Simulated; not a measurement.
# Pd3Zn, r2SCAN: a self-consistent calculation at fixed positions

Program: an electronic-structure code (development build), plane waves with its own PAW datasets. The cell is a known structure type with other elements put in, at an estimated volume. It was generated, and needn't be a real material.

## Input

Lengths are in Å, energies in eV and positions fractional. Keys for the starting density, mixing and convergence are left out.

```yaml
crystal:
  lattice:
    - [3.844681, 0.0, 0.0]
    - [0.0, 3.844681, 0.0]
    - [0.0, 0.0, 3.844681]
  atoms:
    - { symbol: Pd, position: [0.0, 0.5, 0.5] }
    - { symbol: Pd, position: [0.5, 0.0, 0.5] }
    - { symbol: Pd, position: [0.5, 0.5, 0.0] }
    - { symbol: Zn, position: [0.0, 0.0, 0.0] }
kpoints:
  mp_grid: { grid: [5, 5, 5], shift: [0.5, 0.5, 0.5] }
magnetization:
  spin_polarized: false
scf:
  occupations: { method: fermi_dirac, width: 0.0217 }
  lower_state_search: "off"
hamiltonian:
  pseudopotentials: { kind: paw }
  xc: r2scan
basis:
  ecutwfc: 500
```

## Result

- Free energy: -24284.1372 eV per cell, -6071.0343 eV per atom (its zero depends on the PAW datasets)
- Energy extrapolated to zero smearing: -24284.1326 eV per cell
- Valence electrons: 66
- k-points at the start of the run: 10
- Spin: not polarised

Electrons near each atom are the smooth valence density's integral over a sphere (radii in Å: Pd 1.40, Zn 1.40). The spheres may overlap, only waves up to 11 Å⁻¹ are summed, and the values aren't ionic charges.

| Atom | Electrons |
|---|---|
| Pd 1 | 17.46 |
| Pd 2 | 17.46 |
| Pd 3 | 17.46 |
| Zn 4 | 11.44 |

Long-wave Fourier components of the smooth valence density, as its integral over the cell times exp(-iG·r), in electrons:

| h k l | d, Å | Re | Im |
|---|---|---|---|
| 0 0 1 | 3.845 | -4.21 | 0.00 |
| 0 1 0 | 3.845 | -4.21 | 0.00 |
| 1 0 0 | 3.845 | -4.21 | 0.00 |
| 0 1 1 | 2.719 | -2.77 | 0.00 |
| 0 1 -1 | 2.719 | -2.77 | 0.00 |
| 1 0 1 | 2.719 | -2.77 | 0.00 |
| 1 0 -1 | 2.719 | -2.77 | 0.00 |
| 1 1 0 | 2.719 | -2.77 | 0.00 |
| 1 -1 0 | 2.719 | -2.77 | 0.00 |
| 1 1 1 | 2.220 | 32.6 | 0.00 |
| 1 1 -1 | 2.220 | 32.6 | 0.00 |
| 1 -1 1 | 2.220 | 32.6 | 0.00 |
| 1 -1 -1 | 2.220 | 32.6 | 0.00 |
| 0 0 2 | 1.922 | 27.1 | 0.00 |

This state isn't known to be the ground state.
